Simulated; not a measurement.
# Ca3Al7Ag2, a composed functional: a self-consistent calculation at fixed positions

Program: an electronic-structure code (development build), plane waves with its own PAW datasets. The cell is strained, with displaced atoms. It was generated, and needn't be a real material.

## Input

Lengths are in Å, energies in eV and positions fractional. Keys for the starting density, mixing and convergence are left out.

```yaml
crystal:
  lattice:
    - [2.895628, 4.711165, -0.116124]
    - [-2.765073, 4.635789, -0.113009]
    - [-0.048474, -3.326065, 8.808466]
  atoms:
    - { symbol: Ca, position: [0.155855, 0.146821, 0.408814] }
    - { symbol: Ca, position: [0.887917, 0.841085, 0.569387] }
    - { symbol: Al, position: [0.563571, 0.566083, 0.249979] }
    - { symbol: Al, position: [0.088591, 0.583543, 0.249204] }
    - { symbol: Al, position: [0.56402, 0.112382, 0.252581] }
    - { symbol: Al, position: [0.907969, 0.407275, 0.743983] }
    - { symbol: Al, position: [0.453758, 0.418975, 0.750552] }
    - { symbol: Al, position: [0.396399, 0.912622, 0.758368] }
    - { symbol: Al, position: [0.53416, 0.472455, 0.496654] }
    - { symbol: Ca, position: [0.977417, 0.983882, 0.985981] }
    - { symbol: Ag, position: [0.351355, 0.34331, 0.018883] }
    - { symbol: Ag, position: [0.650717, 0.651382, 0.00141] }
kpoints:
  mp_grid: { grid: [4, 4, 2], shift: [0.0, 0.0, 0.0] }
magnetization:
  spin_polarized: false
scf:
  occupations: { method: gaussian, width: 0.0279 }
  lower_state_search: "off"
hamiltonian:
  pseudopotentials: { kind: paw }
  xc:
    exchange: { pbe: { weight: 1.0, kappa: 1.252, mu: 0.227 } }
    correlation: lyp
basis:
  ecutwfc: 420
```

## Result

- Free energy: -24459.7531 eV per cell, -2038.3128 eV per atom (its zero depends on the PAW datasets)
- Energy extrapolated to zero smearing: -24459.7518 eV per cell
- Valence electrons: 89
- k-points at the start of the run: 20
- Spin: not polarised

Electrons near each atom are the smooth valence density's integral over a sphere (radii in Å: Ca 1.40, Al 1.40, Ag 1.40). The spheres may overlap, only waves up to 11 Å⁻¹ are summed, and the values aren't ionic charges.

| Atom | Electrons |
|---|---|
| Ca 1 | 8.60 |
| Ca 2 | 8.59 |
| Al 3 | 2.44 |
| Al 4 | 2.24 |
| Al 5 | 2.34 |
| Al 6 | 2.22 |
| Al 7 | 2.31 |
| Al 8 | 2.18 |
| Al 9 | 2.31 |
| Ca 10 | 8.46 |
| Ag 11 | 18.34 |
| Ag 12 | 18.28 |

Long-wave Fourier components of the smooth valence density, as its integral over the cell times exp(-iG·r), in electrons:

| h k l | d, Å | Re | Im |
|---|---|---|---|
| 0 0 1 | 8.724 | 26.5 | -2.66 |
| 1 0 0 | 4.793 | -6.02 | 0.01 |
| 0 1 0 | 4.684 | -6.49 | 0.09 |
| 1 1 -1 | 4.635 | 0.25 | -1.66 |
| 1 0 -1 | 4.627 | -12.4 | -0.53 |
| 0 1 -1 | 4.528 | -10.0 | -1.10 |
| 0 0 2 | 4.362 | 38.0 | -1.40 |
| 1 1 0 | 4.331 | -5.44 | 1.81 |
| 1 1 -2 | 3.890 | -16.9 | 1.76 |
| 1 0 1 | 3.874 | -23.0 | 3.58 |
| 0 1 1 | 3.816 | -21.2 | 1.32 |
| 1 0 -2 | 3.623 | -10.2 | -0.33 |
| 0 1 -2 | 3.575 | -10.9 | -1.94 |
| 1 1 1 | 3.403 | -4.09 | 2.71 |

This state isn't known to be the ground state.
